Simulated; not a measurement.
# YbAgRb2F6, PBE +U: a self-consistent calculation at fixed positions

Program: an electronic-structure code (development build), plane waves with its own PAW datasets. The cell is a known structure type with other elements put in, at an estimated volume. It was generated, and needn't be a real material.

## Input

Lengths are in Å, energies in eV and positions fractional. Keys for the starting density, mixing and convergence are left out.

```yaml
crystal:
  lattice:
    - [0.0, 4.4828397, 4.4828397]
    - [4.4828397, 0.0, 4.4828397]
    - [4.4828397, 4.4828397, 0.0]
  atoms:
    - { symbol: Yb, position: [0.0, 0.0, 0.0], spin: 1.0 }
    - { symbol: Ag, position: [0.5, 0.5, 0.5] }
    - { symbol: Rb, position: [0.25, 0.25, 0.25] }
    - { symbol: Rb, position: [0.75, 0.75, 0.75] }
    - { symbol: F, position: [0.759879915, 0.240120085, 0.240120085] }
    - { symbol: F, position: [0.240120085, 0.759879915, 0.759879915] }
    - { symbol: F, position: [0.240120085, 0.759879915, 0.240120085] }
    - { symbol: F, position: [0.759879915, 0.240120085, 0.759879915] }
    - { symbol: F, position: [0.240120085, 0.240120085, 0.759879915] }
    - { symbol: F, position: [0.759879915, 0.759879915, 0.240120085] }
kpoints:
  mp_grid: { grid: [4, 4, 4], shift: [0.0, 0.0, 0.0] }
magnetization:
  spin_polarized: true
scf:
  occupations: { method: fermi_dirac, width: 0.0626 }
hamiltonian:
  pseudopotentials: { kind: paw }
  xc: pbe
  hubbard:
    sites: [{ species: Yb, l: f, u_eff: 5.16 }]
    projectors: all-electron-ortho-atomic
basis:
  ecutwfc: 420
```

## Result

- Free energy: -32780.8273 eV per cell, -3278.0827 eV per atom (its zero depends on the PAW datasets)
- Energy extrapolated to zero smearing: -32780.8240 eV per cell
- Valence electrons: 103
- k-points at the start of the run: 36 (the crystal's symmetry wasn't imposed)
- Spin: collinear
- Total spin moment of the cell: about 1.0 μB

Electrons near each atom are the smooth valence density's integral over a sphere (radii in Å: Yb 1.40, Ag 1.40, Rb 1.40, F 0.96). The spheres may overlap, only waves up to 11 Å⁻¹ are summed, and the values aren't ionic charges. The spin moments are the program's own, from other spheres that don't overlap.

| Atom | Electrons | Spin moment, μB |
|---|---|---|
| Yb 1 | 22.19 | 0.92 |
| Ag 2 | 17.94 | 0.03 |
| Rb 3 | 7.44 | 0.00 |
| Rb 4 | 7.44 | 0.00 |
| F 5 | 6.71 | 0.01 |
| F 6 | 6.71 | 0.01 |
| F 7 | 6.71 | 0.01 |
| F 8 | 6.71 | 0.01 |
| F 9 | 6.71 | 0.01 |
| F 10 | 6.71 | 0.01 |

Eigenvalues of the Hubbard occupation matrices (spin up; spin down):

- Yb 1 4f: 1.00 1.00 1.00 1.00 1.00 1.00 1.00; 0.09 1.00 1.00 1.00 1.00 1.00 1.00

Long-wave Fourier components of the smooth valence density, as its integral over the cell times exp(-iG·r), in electrons:

| h k l | d, Å | Re | Im |
|---|---|---|---|
| 0 0 1 | 5.176 | 6.47 | 0.00 |
| 0 1 0 | 5.176 | 6.47 | 0.00 |
| 1 0 0 | 5.176 | 6.47 | 0.00 |
| 1 1 1 | 5.176 | 6.47 | 0.00 |
| 0 1 1 | 4.483 | 35.9 | 0.00 |
| 1 0 1 | 4.483 | 35.9 | 0.00 |
| 1 1 0 | 4.483 | 35.9 | 0.00 |
| 0 1 -1 | 3.170 | 27.7 | 0.00 |
| 1 0 -1 | 3.170 | 27.7 | 0.00 |
| 1 1 2 | 3.170 | 27.7 | 0.00 |
| 1 2 1 | 3.170 | 27.7 | 0.00 |
| 1 -1 0 | 3.170 | 27.7 | 0.00 |
| 2 1 1 | 3.170 | 27.7 | 0.00 |
| 0 1 2 | 2.703 | 2.88 | 0.00 |

This state isn't known to be the ground state.
